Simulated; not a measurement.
# Cr4O6, r2SCAN: a self-consistent calculation at fixed positions

Program: an electronic-structure code (development build), plane waves with its own PAW datasets. The cell is strained, with displaced atoms. It was generated, and needn't be a real material.

## Input

Lengths are in Å, energies in eV and positions fractional. Keys for the starting density, mixing and convergence are left out.

```yaml
crystal:
  lattice:
    - [5.28394294, -0.14081542, 0.00776649]
    - [2.91539212, 4.18593443, 0.00561103]
    - [2.99462015, 1.47554436, 3.99284578]
  atoms:
    - { symbol: Cr, position: [0.10312031, 0.10198108, 0.10742394], spin: 3.0 }
    - { symbol: Cr, position: [0.40628551, 0.39673498, 0.39346263], spin: 3.0 }
    - { symbol: Cr, position: [0.91195459, 0.90405652, 0.89846108], spin: 3.0 }
    - { symbol: Cr, position: [0.58609326, 0.61273182, 0.58424395], spin: 3.0 }
    - { symbol: O, position: [0.69114996, 0.80605217, 0.2457359] }
    - { symbol: O, position: [0.26965669, 0.706105, 0.78237707] }
    - { symbol: O, position: [0.79392612, 0.27031976, 0.70354813] }
    - { symbol: O, position: [0.29724684, 0.20701001, 0.73845504] }
    - { symbol: O, position: [0.74673894, 0.289371, 0.19809896] }
    - { symbol: O, position: [0.19922378, 0.7456185, 0.29307163] }
kpoints:
  mp_grid: { grid: [5, 5, 5], shift: [0.0, 0.0, 0.5] }
magnetization:
  spin_polarized: true
scf:
  occupations: { method: fermi_dirac, width: 0.0334 }
hamiltonian:
  pseudopotentials: { kind: paw }
  xc: r2scan
basis:
  ecutwfc: 500
```

## Result

- Free energy: -16909.7655 eV per cell, -1690.9766 eV per atom (its zero depends on the PAW datasets)
- Energy extrapolated to zero smearing: -16909.7556 eV per cell
- Valence electrons: 92
- k-points at the start of the run: 63
- Spin: collinear
- Total spin moment of the cell: about 0.9 μB

Electrons near each atom are the smooth valence density's integral over a sphere (radii in Å: Cr 1.40, O 0.95). The spheres may overlap, only waves up to 11 Å⁻¹ are summed, and the values aren't ionic charges. The spin moments are the program's own, from other spheres that don't overlap.

| Atom | Electrons | Spin moment, μB |
|---|---|---|
| Cr 1 | 18.79 | 0.04 |
| Cr 2 | 19.61 | 0.03 |
| Cr 3 | 18.68 | 0.32 |
| Cr 4 | 20.29 | 0.01 |
| O 5 | 6.86 | 0.00 |
| O 6 | 6.91 | 0.00 |
| O 7 | 6.57 | 0.00 |
| O 8 | 6.68 | 0.01 |
| O 9 | 6.65 | 0.01 |
| O 10 | 6.69 | 0.01 |

Long-wave Fourier components of the smooth valence density, as its integral over the cell times exp(-iG·r), in electrons:

| h k l | d, Å | Re | Im |
|---|---|---|---|
| 1 1 1 | 4.366 | 1.01 | 0.97 |
| 1 0 0 | 4.092 | -1.52 | -1.29 |
| 0 0 1 | 3.988 | -1.10 | -1.44 |
| 0 1 0 | 3.970 | 0.46 | 0.02 |
| 1 0 1 | 3.615 | 23.5 | 0.94 |
| 0 1 1 | 3.527 | 21.0 | -1.00 |
| 1 1 0 | 3.501 | 22.5 | -1.06 |
| 2 1 1 | 2.635 | -33.1 | -0.25 |
| 1 1 2 | 2.590 | -34.0 | -0.15 |
| 1 2 1 | 2.538 | -34.2 | 0.04 |
| 1 -1 0 | 2.464 | 24.2 | 0.83 |
| 1 0 -1 | 2.435 | 24.4 | -0.20 |
| 0 1 -1 | 2.410 | 24.5 | -0.83 |
| 2 1 2 | 2.267 | -0.23 | 4.38 |

This state isn't known to be the ground state.
